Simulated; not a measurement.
# Ni4Lu2, HSE06: a self-consistent calculation at fixed positions

Program: an electronic-structure code (development build), plane waves with its own PAW datasets. The cell is a known structure type with other elements put in, at an estimated volume. It was generated, and needn't be a real material.

## Input

Lengths are in Å, energies in eV and positions fractional. Keys for the starting density, mixing and convergence are left out.

```yaml
crystal:
  lattice:
    - [0.0, 3.540872, 3.540872]
    - [3.540872, 0.0, 3.540872]
    - [3.540872, 3.540872, 0.0]
  atoms:
    - { symbol: Ni, position: [0.625, 0.625, 0.625] }
    - { symbol: Ni, position: [0.125, 0.625, 0.625] }
    - { symbol: Ni, position: [0.625, 0.625, 0.125] }
    - { symbol: Ni, position: [0.625, 0.125, 0.625] }
    - { symbol: Lu, position: [0.0, 0.0, 0.0] }
    - { symbol: Lu, position: [0.25, 0.25, 0.25] }
kpoints:
  mp_grid: { grid: [3, 3, 3], shift: [0, 0, 0] }
magnetization:
  spin_polarized: false
scf:
  occupations: { method: fermi_dirac }
hamiltonian:
  pseudopotentials: { kind: paw }
  xc: hse06
basis:
  ecutwfc: 420
```

## Result

The hybrid ran on the mesh above. Its free energy and density were then corrected to a 5×5×5 mesh, by adding the change that a PBE run showed between the two meshes.

- Free energy: -52817.3991 eV per cell, -8802.8998 eV per atom (its zero depends on the PAW datasets)
- Valence electrons: 122
- k-points at the start of the run: 4
- Spin: not polarised

Electrons near each atom are the smooth valence density's integral over a sphere (radii in Å: Ni 1.38, Lu 1.40). The spheres may overlap, only waves up to 11 Å⁻¹ are summed, and the values aren't ionic charges.

| Atom | Electrons |
|---|---|
| Ni 1 | 17.85 |
| Ni 2 | 17.85 |
| Ni 3 | 17.85 |
| Ni 4 | 17.85 |
| Lu 5 | 22.87 |
| Lu 6 | 22.87 |

Long-wave Fourier components of the smooth valence density, as its integral over the cell times exp(-iG·r), in electrons:

| h k l | d, Å | Re | Im |
|---|---|---|---|
| 0 0 1 | 4.089 | -1.90 | 1.90 |
| 0 1 0 | 4.089 | -1.90 | 1.90 |
| 1 0 0 | 4.089 | -1.90 | 1.90 |
| 1 1 1 | 4.089 | -1.90 | -1.90 |
| 0 1 -1 | 2.504 | 30.5 | 0.00 |
| 1 0 -1 | 2.504 | 30.5 | 0.00 |
| 1 1 2 | 2.504 | 30.5 | 0.00 |
| 1 2 1 | 2.504 | 30.5 | 0.00 |
| 1 -1 0 | 2.504 | 30.5 | 0.00 |
| 2 1 1 | 2.504 | 30.5 | 0.00 |
| 0 1 2 | 2.135 | 29.1 | 29.1 |
| 0 2 1 | 2.135 | 29.1 | 29.1 |
| 1 0 2 | 2.135 | 29.1 | 29.1 |
| 1 1 -1 | 2.135 | 29.1 | -29.1 |

This state isn't known to be the ground state.
